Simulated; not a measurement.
# Na4Mg2Pb2, PBE: a self-consistent calculation at fixed positions

Program: an electronic-structure code (development build), plane waves with its own PAW datasets. The cell matches entry 4338303 of the Crystallography Open Database, at 0.981 times its volume per atom.

## Input

Lengths are in Å, energies in eV and positions fractional. Keys for the starting density, mixing and convergence are left out.

```yaml
crystal:
  lattice:
    - [5.077609, 0.0, 0.0]
    - [-2.538804, 4.397338, 0.0]
    - [0.0, 0.0, 10.106528]
  atoms:
    - { symbol: Na, position: [0.3333, 0.6667, 0.5808] }
    - { symbol: Na, position: [0.6666, 0.3333, 0.0808] }
    - { symbol: Na, position: [0.3333, 0.6667, 0.9192] }
    - { symbol: Na, position: [0.6667, 0.3334, 0.4192] }
    - { symbol: Mg, position: [0.0, 0.0, 0.25] }
    - { symbol: Mg, position: [0.0, 0.0, 0.75] }
    - { symbol: Pb, position: [0.3333, 0.6667, 0.25] }
    - { symbol: Pb, position: [0.6666, 0.3333, 0.75] }
kpoints:
  mp_grid: { grid: [4, 4, 2], shift: [0.0, 0.0, 0.5] }
magnetization:
  spin_polarized: false
scf:
  occupations: { method: fermi_dirac }
  lower_state_search: "off"
hamiltonian:
  pseudopotentials: { kind: paw }
  xc: pbe
basis:
  ecutwfc: 420
```

## Result

- Free energy: -33607.0733 eV per cell, -4200.8842 eV per atom (its zero depends on the PAW datasets)
- Energy extrapolated to zero smearing: -33607.0421 eV per cell
- Valence electrons: 84
- k-points at the start of the run: 16
- Spin: not polarised

Electrons near each atom are the smooth valence density's integral over a sphere (radii in Å: Na 1.40, Mg 1.40, Pb 1.40). The spheres may overlap, only waves up to 11 Å⁻¹ are summed, and the values aren't ionic charges.

| Atom | Electrons |
|---|---|
| Na 1 | 8.26 |
| Na 2 | 8.26 |
| Na 3 | 8.26 |
| Na 4 | 8.26 |
| Mg 5 | 8.85 |
| Mg 6 | 8.85 |
| Pb 7 | 12.17 |
| Pb 8 | 12.17 |

Long-wave Fourier components of the smooth valence density, as its integral over the cell times exp(-iG·r), in electrons:

| h k l | d, Å | Re | Im |
|---|---|---|---|
| 0 0 2 | 5.053 | -22.8 | 0.00 |
| 1 0 0 | 4.397 | -9.09 | -0.01 |
| 1 -1 0 | 4.397 | -9.09 | -0.01 |
| 0 1 0 | 4.397 | -9.08 | 0.00 |
| 1 0 1 | 4.032 | -4.50 | -0.01 |
| 1 0 -1 | 4.032 | 4.49 | 0.00 |
| 1 -1 1 | 4.032 | 4.50 | 0.00 |
| 1 -1 -1 | 4.032 | -4.50 | 0.00 |
| 0 1 1 | 4.032 | 4.50 | 0.00 |
| 0 1 -1 | 4.032 | -4.50 | 0.00 |
| 1 0 2 | 3.317 | -13.8 | 0.00 |
| 1 0 -2 | 3.317 | -13.7 | 0.00 |
| 1 -1 2 | 3.317 | -13.8 | 0.00 |
| 1 -1 -2 | 3.317 | -13.8 | 0.00 |

This state isn't known to be the ground state.
